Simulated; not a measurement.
# LaO, PBE: a self-consistent calculation at fixed positions

Program: an electronic-structure code (development build), plane waves with its own PAW datasets. The cell is a known structure type with other elements put in, at an estimated volume. It was generated, and needn't be a real material.

## Input

Lengths are in Å, energies in eV and positions fractional. Keys for the starting density, mixing and convergence are left out.

```yaml
crystal:
  lattice:
    - [0.0, 2.698573, 2.698573]
    - [2.698573, 0.0, 2.698573]
    - [2.698573, 2.698573, 0.0]
  atoms:
    - { symbol: La, position: [0.0, 0.0, 0.0] }
    - { symbol: O, position: [0.5, 0.5, 0.5] }
kpoints:
  mp_grid: { grid: [6, 6, 6], shift: [0.0, 0.0, 0.0] }
magnetization:
  spin_polarized: false
scf:
  occupations: { method: fermi_dirac, width: 0.0111 }
  lower_state_search: "off"
hamiltonian:
  pseudopotentials: { kind: paw }
  xc: pbe
basis:
  ecutwfc: 420
```

## Result

- Free energy: -6820.5233 eV per cell, -3410.2616 eV per atom (its zero depends on the PAW datasets)
- Energy extrapolated to zero smearing: -6820.5229 eV per cell
- Valence electrons: 17
- k-points at the start of the run: 16
- Spin: not polarised

Electrons near each atom are the smooth valence density's integral over a sphere (radii in Å: La 1.40, O 0.95). The spheres may overlap, only waves up to 11 Å⁻¹ are summed, and the values aren't ionic charges.

| Atom | Electrons |
|---|---|
| La 1 | 8.23 |
| O 2 | 5.55 |

Long-wave Fourier components of the smooth valence density, as its integral over the cell times exp(-iG·r), in electrons:

| h k l | d, Å | Re | Im |
|---|---|---|---|
| 0 1 0 | 3.116 | -0.33 | 0.00 |
| 1 0 0 | 3.116 | -0.33 | 0.00 |
| 1 1 1 | 3.116 | -0.33 | 0.00 |
| 0 0 1 | 3.116 | -0.33 | 0.00 |
| 0 1 1 | 2.699 | 7.47 | 0.00 |
| 1 0 1 | 2.699 | 7.47 | 0.00 |
| 1 1 0 | 2.699 | 7.47 | 0.00 |
| 1 1 2 | 1.908 | 3.93 | 0.00 |
| 1 2 1 | 1.908 | 3.93 | 0.00 |
| 1 -1 0 | 1.908 | 3.93 | 0.00 |
| 2 1 1 | 1.908 | 3.93 | 0.00 |
| 0 1 -1 | 1.908 | 3.93 | 0.00 |
| 1 0 -1 | 1.908 | 3.93 | 0.00 |
| 0 2 1 | 1.627 | -1.65 | 0.00 |

This state isn't known to be the ground state.
